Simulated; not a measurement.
# Na2CuP2, PBE: a self-consistent calculation at fixed positions

Program: an electronic-structure code (development build), plane waves with its own PAW datasets. The cell is a known structure type with other elements put in, at an estimated volume. It was generated, and needn't be a real material.

## Input

Lengths are in Å, energies in eV and positions fractional. Keys for the starting density, mixing and convergence are left out.

```yaml
crystal:
  lattice:
    - [0.0, 3.449255, 0.0]
    - [4.407085, 0.0, 0.0]
    - [2.203543, 1.724628, -5.654293]
  atoms:
    - { symbol: Na, position: [0.2869, 0.7869, 0.4262] }
    - { symbol: Na, position: [0.7131, 0.2131, 0.5738] }
    - { symbol: Cu, position: [0.0, 0.5, 0.0] }
    - { symbol: P, position: [0.3577, 0.3577, 0.2846] }
    - { symbol: P, position: [0.6423, 0.6423, 0.7154] }
kpoints:
  mp_grid: { grid: [6, 5, 3], shift: [0.5, 0.5, 0.5] }
magnetization:
  spin_polarized: false
scf:
  occupations: { method: gaussian, width: 0.2263 }
  lower_state_search: "off"
hamiltonian:
  pseudopotentials: { kind: paw }
  xc: pbe
basis:
  ecutwfc: 420
```

## Result

- Free energy: -11105.9900 eV per cell, -2221.1980 eV per atom (its zero depends on the PAW datasets)
- Energy extrapolated to zero smearing: -11105.9505 eV per cell
- Valence electrons: 47
- k-points at the start of the run: 45
- Spin: not polarised

Electrons near each atom are the smooth valence density's integral over a sphere (radii in Å: Na 1.40, Cu 1.40, P 1.39). The spheres may overlap, only waves up to 11 Å⁻¹ are summed, and the values aren't ionic charges.

| Atom | Electrons |
|---|---|
| Na 1 | 9.03 |
| Na 2 | 9.03 |
| Cu 3 | 18.63 |
| P 4 | 4.60 |
| P 5 | 4.60 |

Long-wave Fourier components of the smooth valence density, as its integral over the cell times exp(-iG·r), in electrons:

| h k l | d, Å | Re | Im |
|---|---|---|---|
| 0 0 1 | 5.654 | 1.37 | 0.00 |
| 0 1 0 | 4.106 | -16.5 | 0.00 |
| 0 1 1 | 4.106 | -16.5 | 0.00 |
| 1 0 0 | 3.299 | 9.17 | 0.00 |
| 1 0 1 | 3.299 | 9.17 | 0.00 |
| 0 1 -1 | 2.865 | -19.6 | 0.00 |
| 0 1 2 | 2.865 | -19.6 | 0.00 |
| 0 0 2 | 2.827 | 19.0 | 0.00 |
| 1 1 1 | 2.716 | -23.8 | 0.00 |
| 1 -1 0 | 2.716 | -23.8 | 0.00 |
| 1 0 2 | 2.545 | 23.4 | 0.00 |
| 1 0 -1 | 2.545 | 23.4 | 0.00 |
| 1 1 0 | 2.448 | -2.75 | 0.00 |
| 1 1 2 | 2.448 | -2.75 | 0.00 |

This state isn't known to be the ground state.
